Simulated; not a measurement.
# EuNa3I4, PBE: a self-consistent calculation at fixed positions

Program: an electronic-structure code (development build), plane waves with its own PAW datasets. The cell is a crystal's, with a point defect. It was generated, and needn't be a real material.

## Input

Lengths are in Å, energies in eV and positions fractional. Keys for the starting density, mixing and convergence are left out.

```yaml
crystal:
  lattice:
    - [7.294944, 0.008561, 0.020976]
    - [0.008665, 7.332875, -0.012194]
    - [0.020638, -0.014364, 7.371394]
  atoms:
    - { symbol: Eu, position: [0.252146, 0.245091, 0.262405] }
    - { symbol: Na, position: [0.761688, 0.743971, 0.24481] }
    - { symbol: Na, position: [0.236652, 0.759384, 0.751045] }
    - { symbol: Na, position: [0.754989, 0.258174, 0.749623] }
    - { symbol: I, position: [0.489761, 0.501382, 0.996585] }
    - { symbol: I, position: [0.508086, 0.994209, 0.505385] }
    - { symbol: I, position: [0.005982, 0.509682, 0.498992] }
    - { symbol: I, position: [0.018042, 0.006758, 0.006229] }
kpoints:
  mp_grid: { grid: [3, 3, 3], shift: [0.0, 0.0, 0.5] }
magnetization:
  spin_polarized: false
scf:
  occupations: { method: fermi_dirac }
  lower_state_search: "off"
hamiltonian:
  pseudopotentials: { kind: paw }
  xc: pbe
basis:
  ecutwfc: 420
```

## Result

- Free energy: -43278.9801 eV per cell, -5409.8725 eV per atom (its zero depends on the PAW datasets)
- Energy extrapolated to zero smearing: -43278.4832 eV per cell
- Valence electrons: 112
- k-points at the start of the run: 14
- Spin: not polarised

Electrons near each atom are the smooth valence density's integral over a sphere (radii in Å: Eu 1.40, Na 1.40, I 1.40). The spheres may overlap, only waves up to 11 Å⁻¹ are summed, and the values aren't ionic charges.

| Atom | Electrons |
|---|---|
| Eu 1 | 14.80 |
| Na 2 | 8.18 |
| Na 3 | 8.20 |
| Na 4 | 8.17 |
| I 5 | 15.13 |
| I 6 | 15.13 |
| I 7 | 15.14 |
| I 8 | 15.15 |

Long-wave Fourier components of the smooth valence density, as its integral over the cell times exp(-iG·r), in electrons:

| h k l | d, Å | Re | Im |
|---|---|---|---|
| 0 0 1 | 7.371 | -0.88 | -6.52 |
| 0 1 0 | 7.333 | 0.23 | -5.73 |
| 1 0 0 | 7.295 | 1.30 | -9.24 |
| 0 1 -1 | 5.208 | 5.58 | -0.12 |
| 1 0 1 | 5.200 | -5.82 | -2.38 |
| 0 1 1 | 5.189 | -5.78 | -0.83 |
| 1 1 0 | 5.178 | -5.79 | -0.24 |
| 1 0 -1 | 5.170 | 5.67 | -0.54 |
| 1 -1 0 | 5.165 | 5.68 | -1.79 |
| 1 -1 1 | 4.243 | 50.4 | -35.7 |
| 1 1 1 | 4.240 | 52.4 | 31.1 |
| 1 1 -1 | 4.234 | 51.6 | -36.5 |
| 1 -1 -1 | 4.217 | 50.8 | 34.0 |
| 0 0 2 | 3.686 | 14.7 | 0.30 |

This state isn't known to be the ground state.
